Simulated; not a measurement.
# Pd, PBE: a self-consistent calculation at fixed positions

Program: an electronic-structure code (development build), plane waves with its own PAW datasets. The system is an isolated atom, molecule or cluster in a periodic box.

## Input

Lengths are in Å, energies in eV and positions fractional. Keys for the starting density, mixing and convergence are left out.

```yaml
crystal:
  lattice:
    - [8.183705, 0.0, 0.0]
    - [0.0, 6.712443, 0.0]
    - [0.0, 0.0, 8.135157]
  atoms:
    - { symbol: Pd, position: [0.416887, 0.789496, 0.891012] }
kpoints:
  mp_grid: { grid: [1, 1, 1], shift: [0.0, 0.0, 0.0] }
magnetization:
  spin_polarized: false
scf:
  occupations: { method: fermi_dirac }
  lower_state_search: "off"
hamiltonian:
  pseudopotentials: { kind: paw }
  xc: pbe
basis:
  ecutwfc: 420
```

## Result

- Free energy: -6969.1754 eV per cell, -6969.1754 eV per atom (its zero depends on the PAW datasets)
- Energy extrapolated to zero smearing: -6969.1283 eV per cell
- Valence electrons: 18
- k-points at the start of the run: 1
- Spin: not polarised

Electrons near each atom are the smooth valence density's integral over a sphere (radii in Å: Pd 1.40). The spheres may overlap, only waves up to 11 Å⁻¹ are summed, and the values aren't ionic charges.

| Atom | Electrons |
|---|---|
| Pd 1 | 16.97 |

Long-wave Fourier components of the smooth valence density, as its integral over the cell times exp(-iG·r), in electrons:

| h k l | d, Å | Re | Im |
|---|---|---|---|
| 1 0 0 | 8.184 | -14.6 | -8.43 |
| 0 0 1 | 8.135 | 13.1 | 10.7 |
| 0 1 0 | 6.712 | 4.02 | 15.9 |
| 1 0 1 | 5.769 | -5.66 | -14.9 |
| 1 0 -1 | 5.769 | -15.7 | 2.57 |
| 1 1 0 | 5.190 | 4.18 | -14.9 |
| 1 -1 0 | 5.190 | -10.8 | 11.1 |
| 0 1 1 | 5.178 | -6.53 | 14.0 |
| 0 1 -1 | 5.178 | 12.4 | 9.19 |
| 1 1 1 | 4.375 | 11.9 | -8.37 |
| 1 1 -1 | 4.375 | -5.82 | -13.4 |
| 1 -1 1 | 4.375 | -14.5 | 1.68 |
| 1 -1 -1 | 4.375 | -1.25 | 14.5 |
| 2 0 0 | 4.092 | 7.13 | 12.3 |

This state isn't known to be the ground state.
